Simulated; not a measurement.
# Fe4C4O12, PBE: a self-consistent calculation at fixed positions

Program: an electronic-structure code (development build), plane waves with its own PAW datasets. The cell matches entry 9015324 of the Crystallography Open Database, at 0.966 times its volume per atom.

## Input

Lengths are in Å, energies in eV and positions fractional. Keys for the starting density, mixing and convergence are left out.

```yaml
crystal:
  lattice:
    - [0.0, 2.66212916, 9.99697341]
    - [-2.3054729, -1.33106458, 9.99697341]
    - [2.3054729, -1.33106458, 9.99697341]
  atoms:
    - { symbol: Fe, position: [0.0, 0.0, 0.0] }
    - { symbol: Fe, position: [0.5, 0.5, 0.5] }
    - { symbol: Fe, position: [0.25, 0.25, 0.25] }
    - { symbol: Fe, position: [0.75, 0.75, 0.75] }
    - { symbol: C, position: [0.125, 0.125, 0.125] }
    - { symbol: C, position: [0.625, 0.625, 0.625] }
    - { symbol: C, position: [0.375, 0.375, 0.375] }
    - { symbol: C, position: [0.875, 0.875, 0.875] }
    - { symbol: O, position: [0.125, 0.852, 0.398] }
    - { symbol: O, position: [0.625, 0.352, 0.898] }
    - { symbol: O, position: [0.398, 0.125, 0.852] }
    - { symbol: O, position: [0.898, 0.625, 0.352] }
    - { symbol: O, position: [0.352, 0.898, 0.625] }
    - { symbol: O, position: [0.852, 0.398, 0.125] }
    - { symbol: O, position: [0.375, 0.648, 0.102] }
    - { symbol: O, position: [0.875, 0.148, 0.602] }
    - { symbol: O, position: [0.102, 0.375, 0.648] }
    - { symbol: O, position: [0.602, 0.875, 0.148] }
    - { symbol: O, position: [0.148, 0.602, 0.875] }
    - { symbol: O, position: [0.648, 0.102, 0.375] }
kpoints:
  mp_grid: { grid: [5, 5, 5], shift: [0.5, 0.5, 0.5] }
magnetization:
  spin_polarized: true
scf:
  occupations: { method: methfessel_paxton, width: 0.011 }
hamiltonian:
  pseudopotentials: { kind: paw }
  xc: pbe
basis:
  ecutwfc: 420
```

## Result

- Free energy: -25727.8905 eV per cell, -1286.3945 eV per atom (its zero depends on the PAW datasets)
- Energy extrapolated to zero smearing: -25727.8905 eV per cell
- Valence electrons: 152
- k-points at the start of the run: 63 (the crystal's symmetry wasn't imposed)
- Spin: collinear
- Total spin moment of the cell: about 0.0 μB

Electrons near each atom are the smooth valence density's integral over a sphere (radii in Å: Fe 1.40, C 1.06, O 0.95). The spheres may overlap, only waves up to 11 Å⁻¹ are summed, and the values aren't ionic charges. The spin moments are the program's own, from other spheres that don't overlap.

| Atom | Electrons | Spin moment, μB |
|---|---|---|
| Fe 1 | 15.46 | -3.32 |
| Fe 2 | 15.46 | -3.32 |
| Fe 3 | 15.46 | 3.32 |
| Fe 4 | 15.46 | 3.32 |
| C 5 | 6.31 | 0.00 |
| C 6 | 6.31 | 0.00 |
| C 7 | 6.31 | 0.00 |
| C 8 | 6.31 | 0.00 |
| O 9 | 6.04 | 0.00 |
| O 10 | 6.04 | 0.00 |
| O 11 | 6.04 | 0.00 |
| O 12 | 6.04 | 0.00 |
| O 13 | 6.04 | 0.00 |
| O 14 | 6.04 | 0.00 |
| O 15 | 6.04 | 0.00 |
| O 16 | 6.04 | 0.00 |
| O 17 | 6.04 | 0.00 |
| O 18 | 6.04 | 0.00 |
| O 19 | 6.04 | 0.00 |
| O 20 | 6.04 | 0.00 |

Long-wave Fourier components of the smooth valence density, as its integral over the cell times exp(-iG·r), in electrons:

| h k l | d, Å | Re | Im |
|---|---|---|---|
| 1 1 0 | 3.859 | 0.05 | 0.00 |
| 0 1 1 | 3.859 | -0.05 | 0.00 |
| 1 2 1 | 3.525 | 25.7 | 0.00 |
| 1 1 2 | 3.525 | 25.8 | 0.00 |
| 2 1 1 | 3.525 | 25.8 | 0.00 |
| 3 3 2 | 2.733 | 62.1 | 0.00 |
| 3 2 3 | 2.733 | 62.2 | 0.00 |
| 2 3 3 | 2.733 | 62.1 | 0.00 |
| 4 4 4 | 2.499 | -12.6 | 0.00 |
| 3 3 4 | 2.398 | -0.33 | 0.00 |
| 4 3 3 | 2.398 | 0.33 | 0.00 |
| 0 1 -1 | 2.305 | 25.6 | 0.00 |
| 1 0 -1 | 2.305 | 25.8 | 0.00 |
| 1 -1 0 | 2.305 | 25.6 | 0.00 |

This state isn't known to be the ground state.
